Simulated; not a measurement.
# Sb4Te4I4, PBE: a self-consistent calculation at fixed positions

Program: an electronic-structure code (development build), plane waves with its own PAW datasets. The cell is strained, with displaced atoms. It was generated, and needn't be a real material.

## Input

Lengths are in Å, energies in eV and positions fractional. Keys for the starting density, mixing and convergence are left out.

```yaml
crystal:
  lattice:
    - [7.262654, 0.08097, 0.19217]
    - [0.556116, 5.870265, 3.905596]
    - [-2.082776, -1.932741, 7.593871]
  atoms:
    - { symbol: Sb, position: [0.723354, 0.484014, 0.31421] }
    - { symbol: Sb, position: [0.734541, 0.511673, 0.803919] }
    - { symbol: Sb, position: [0.282286, 0.455917, 0.208956] }
    - { symbol: Sb, position: [0.227097, 0.446254, 0.692185] }
    - { symbol: Te, position: [0.092036, 0.27797, 0.46037] }
    - { symbol: Te, position: [0.099123, 0.273488, 0.002867] }
    - { symbol: Te, position: [0.933202, 0.736796, 0.069163] }
    - { symbol: Te, position: [0.898234, 0.756287, 0.52308] }
    - { symbol: I, position: [0.659652, 0.202771, 0.140916] }
    - { symbol: I, position: [0.608424, 0.169286, 0.626826] }
    - { symbol: I, position: [0.404144, 0.780478, 0.394636] }
    - { symbol: I, position: [0.344188, 0.787393, 0.876802] }
kpoints:
  mp_grid: { grid: [3, 3, 3], shift: [0.5, 0.0, 0.5] }
magnetization:
  spin_polarized: false
scf:
  occupations: { method: fermi_dirac }
  lower_state_search: "off"
hamiltonian:
  pseudopotentials: { kind: paw }
  xc: pbe
basis:
  ecutwfc: 420
```

## Result

- Free energy: -83908.9052 eV per cell, -6992.4088 eV per atom (its zero depends on the PAW datasets)
- Energy extrapolated to zero smearing: -83908.9025 eV per cell
- Valence electrons: 192
- k-points at the start of the run: 14
- Spin: not polarised

Electrons near each atom are the smooth valence density's integral over a sphere (radii in Å: Sb 1.40, Te 1.40, I 1.40). The spheres may overlap, only waves up to 11 Å⁻¹ are summed, and the values aren't ionic charges.

| Atom | Electrons |
|---|---|
| Sb 1 | 13.04 |
| Sb 2 | 12.89 |
| Sb 3 | 13.13 |
| Sb 4 | 13.11 |
| Te 5 | 14.29 |
| Te 6 | 14.22 |
| Te 7 | 14.04 |
| Te 8 | 14.07 |
| I 9 | 15.13 |
| I 10 | 15.06 |
| I 11 | 15.09 |
| I 12 | 15.07 |

Long-wave Fourier components of the smooth valence density, as its integral over the cell times exp(-iG·r), in electrons:

| h k l | d, Å | Re | Im |
|---|---|---|---|
| 0 0 1 | 7.428 | -5.07 | -7.48 |
| 1 0 0 | 6.939 | 2.55 | -0.52 |
| 0 1 0 | 6.631 | -38.0 | -5.88 |
| 0 1 1 | 6.053 | -5.45 | 2.66 |
| 1 0 -1 | 5.971 | 1.37 | -1.90 |
| 1 1 0 | 5.314 | -8.08 | 3.67 |
| 1 -1 -1 | 4.698 | -5.26 | 1.06 |
| 1 0 1 | 4.484 | 10.0 | -5.40 |
| 1 1 1 | 4.436 | 8.26 | -5.55 |
| 1 -1 0 | 4.402 | -14.2 | 5.05 |
| 0 1 -1 | 4.286 | 2.38 | -4.58 |
| 1 1 -1 | 4.216 | 6.86 | 4.02 |
| 0 1 2 | 3.832 | -4.29 | 0.89 |
| 1 0 -2 | 3.738 | 17.5 | 3.46 |

This state isn't known to be the ground state.
